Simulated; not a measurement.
# SmN, PBEsol +U with spin-orbit coupling: a self-consistent calculation at fixed positions

Program: an electronic-structure code (development build), plane waves with its own PAW datasets. The cell is a known structure type with other elements put in, at an estimated volume. It was generated, and needn't be a real material.

## Input

Lengths are in Å, energies in eV and positions fractional. Keys for the starting density, mixing and convergence are left out.

```yaml
crystal:
  lattice:
    - [0.0, 2.50328211, 2.50328211]
    - [2.50328211, 0.0, 2.50328211]
    - [2.50328211, 2.50328211, 0.0]
  atoms:
    - { symbol: Sm, position: [0.0, 0.0, 0.0] }
    - { symbol: "N", position: [0.5, 0.5, 0.5] }
kpoints:
  mp_grid: { grid: [6, 6, 6], shift: [0.0, 0.0, 0.0] }
magnetization:
  noncollinear: true
  spin_orbit: true
scf:
  occupations: { method: fermi_dirac, width: 0.0835 }
hamiltonian:
  pseudopotentials: { kind: paw_fr }
  xc: pbesol
  hubbard:
    projectors: all-electron-ortho-atomic
    sites: [{ species: Sm, l: f, u_eff: 6.61 }]
basis:
  ecutwfc: 420
```

## Result

- Free energy: -8528.6787 eV per cell, -4264.3394 eV per atom (its zero depends on the PAW datasets)
- Energy extrapolated to zero smearing: -8528.6373 eV per cell
- Valence electrons: 21
- k-points at the start of the run: 112 (the crystal's symmetry wasn't imposed)
- Spin: spinor wavefunctions, with every site's spin moment under 0.01 μB

Electrons near each atom are the smooth valence density's integral over a sphere (radii in Å: Sm 1.40, N 1.02). The spheres may overlap, only waves up to 11 Å⁻¹ are summed, and the values aren't ionic charges.

| Atom | Electrons |
|---|---|
| Sm 1 | 13.79 |
| N 2 | 4.76 |

Eigenvalues of the Hubbard occupation matrices (spin and orbital together):

- Sm 1 4f: 0.00 0.00 0.01 0.01 0.01 0.01 0.01 0.01 0.60 0.60 0.99 0.99 0.99 0.99

Long-wave Fourier components of the smooth valence density, as its integral over the cell times exp(-iG·r), in electrons:

| h k l | d, Å | Re | Im |
|---|---|---|---|
| 0 0 1 | 2.890 | 4.98 | 0.00 |
| 0 1 0 | 2.890 | 4.98 | 0.00 |
| 1 0 0 | 2.890 | 4.98 | 0.00 |
| 1 1 1 | 2.890 | 4.96 | 0.00 |
| 0 1 1 | 2.503 | 10.0 | 0.00 |
| 1 0 1 | 2.503 | 10.0 | 0.00 |
| 1 1 0 | 2.503 | 10.0 | 0.00 |
| 0 1 -1 | 1.770 | 5.48 | 0.00 |
| 1 0 -1 | 1.770 | 5.48 | 0.00 |
| 1 1 2 | 1.770 | 5.49 | 0.00 |
| 1 2 1 | 1.770 | 5.49 | 0.00 |
| 1 -1 0 | 1.770 | 5.48 | 0.00 |
| 2 1 1 | 1.770 | 5.49 | 0.00 |
| 0 1 2 | 1.510 | 1.67 | 0.00 |

A later search on this cell and these settings reached a lower state, so the state above isn't the ground state. An open f shell has many self-consistent states, and a run often ends in a higher one.
